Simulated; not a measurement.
# Na2Ge2Al2, r2SCAN: a self-consistent calculation at fixed positions

Program: an electronic-structure code (development build), plane waves with its own PAW datasets. The cell is strained, with displaced atoms. It was generated, and needn't be a real material.

## Input

Lengths are in Å, energies in eV and positions fractional. Keys for the starting density, mixing and convergence are left out.

```yaml
crystal:
  lattice:
    - [4.083151, 0.053888, 0.015419]
    - [0.053888, 4.081585, -0.085337]
    - [0.027502, -0.15221, 8.021459]
  atoms:
    - { symbol: Na, position: [0.259002, 0.273208, 0.617667] }
    - { symbol: Na, position: [0.722101, 0.747269, 0.375392] }
    - { symbol: Ge, position: [0.247135, 0.249879, 0.220272] }
    - { symbol: Ge, position: [0.752862, 0.741616, 0.78188] }
    - { symbol: Al, position: [0.75284, 0.247456, 0.010518] }
    - { symbol: Al, position: [0.292246, 0.745832, 0.990112] }
kpoints:
  mp_grid: { grid: [5, 5, 3], shift: [0.0, 0.5, 0.5] }
magnetization:
  spin_polarized: false
scf:
  occupations: { method: fermi_dirac }
  lower_state_search: "off"
hamiltonian:
  pseudopotentials: { kind: paw }
  xc: r2scan
basis:
  ecutwfc: 500
```

## Result

- Free energy: -12664.8798 eV per cell, -2110.8133 eV per atom (its zero depends on the PAW datasets)
- Energy extrapolated to zero smearing: -12664.8588 eV per cell
- Valence electrons: 52
- k-points at the start of the run: 38
- Spin: not polarised

Electrons near each atom are the smooth valence density's integral over a sphere (radii in Å: Na 1.40, Ge 1.40, Al 1.40). The spheres may overlap, only waves up to 11 Å⁻¹ are summed, and the values aren't ionic charges.

| Atom | Electrons |
|---|---|
| Na 1 | 8.24 |
| Na 2 | 8.25 |
| Ge 3 | 12.95 |
| Ge 4 | 12.96 |
| Al 5 | 2.04 |
| Al 6 | 2.04 |

Long-wave Fourier components of the smooth valence density, as the integral over the cell of the density times exp(-iG·r), in electrons:

| h k l | d, Å | Re | Im |
|---|---|---|---|
| 0 0 1 | 8.016 | -2.32 | -0.31 |
| 1 0 0 | 4.082 | -1.61 | -0.06 |
| 0 1 0 | 4.078 | -1.83 | 0.06 |
| 0 0 2 | 4.008 | -18.0 | 0.31 |
| 0 1 -1 | 3.695 | 12.3 | 1.49 |
| 1 0 1 | 3.649 | -10.3 | 1.06 |
| 1 0 -1 | 3.626 | 12.3 | -0.13 |
| 0 1 1 | 3.577 | -10.6 | -0.88 |
| 1 1 0 | 2.924 | -31.2 | -0.56 |
| 0 1 -2 | 2.918 | 20.7 | -1.10 |
| 1 0 2 | 2.872 | -20.4 | -1.26 |
| 1 0 -2 | 2.849 | 19.4 | 0.35 |
| 1 -1 0 | 2.847 | 31.0 | 1.23 |
| 0 1 2 | 2.803 | -19.6 | 0.18 |

This state isn't known to be the ground state.
